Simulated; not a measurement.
# S3Sr, a composed functional: a self-consistent calculation at fixed positions

Program: an electronic-structure code (development build), plane waves with its own PAW datasets. The cell is a known structure type with other elements put in, then strained and with its atoms displaced. It was generated, and needn't be a real material.

## Input

Lengths are in Å, energies in eV and positions fractional. Keys for the starting density, mixing and convergence are left out.

```yaml
crystal:
  lattice:
    - [4.295844, -0.012278, 0.073622]
    - [-0.012278, 4.416378, -0.084171]
    - [0.073622, -0.084171, 4.374624]
  atoms:
    - { symbol: S, position: [0.981862, 0.503827, 0.507598] }
    - { symbol: S, position: [0.435874, 0.005227, 0.463619] }
    - { symbol: S, position: [0.54963, 0.363675, 0.002317] }
    - { symbol: Sr, position: [0.965811, 0.032579, 0.029289] }
kpoints:
  mp_grid: { grid: [4, 4, 4], shift: [0.0, 0.0, 0.0] }
magnetization:
  spin_polarized: false
scf:
  occupations: { method: tetrahedron }
  lower_state_search: "off"
hamiltonian:
  pseudopotentials: { kind: paw }
  xc: { exchange: r2scan, correlation: pbe }
basis:
  ecutwfc: 500
```

## Result

- Free energy: -6272.4996 eV per cell, -1568.1249 eV per atom (its zero depends on the PAW datasets)
- Valence electrons: 28
- k-points at the start of the run: 36
- Spin: not polarised

Electrons near each atom are the smooth valence density's integral over a sphere (radii in Å: S 1.32, Sr 1.40). The spheres may overlap, only waves up to 11 Å⁻¹ are summed, and the values aren't ionic charges.

| Atom | Electrons |
|---|---|
| S 1 | 5.08 |
| S 2 | 5.09 |
| S 3 | 5.26 |
| Sr 4 | 8.31 |

Long-wave Fourier components of the smooth valence density, as the integral over the cell of the density times exp(-iG·r), in electrons:

| h k l | d, Å | Re | Im |
|---|---|---|---|
| 0 1 0 | 4.414 | 3.82 | -4.50 |
| 0 0 1 | 4.370 | 2.56 | -2.02 |
| 1 0 0 | 4.294 | 2.94 | 1.52 |
| 0 1 -1 | 3.167 | 3.16 | -1.54 |
| 1 0 1 | 3.116 | 1.66 | 2.46 |
| 1 -1 0 | 3.085 | 0.24 | -1.99 |
| 1 1 0 | 3.071 | 1.90 | 0.21 |
| 0 1 1 | 3.048 | 2.63 | -4.59 |
| 1 0 -1 | 3.013 | 1.70 | 2.61 |
| 1 -1 1 | 2.583 | 7.67 | 0.44 |
| 1 1 -1 | 2.515 | 8.74 | 2.22 |
| 1 1 1 | 2.510 | 8.30 | 1.37 |
| 1 -1 -1 | 2.462 | 6.71 | 1.06 |
| 0 2 0 | 2.207 | 4.80 | -0.18 |

This state isn't known to be the ground state.
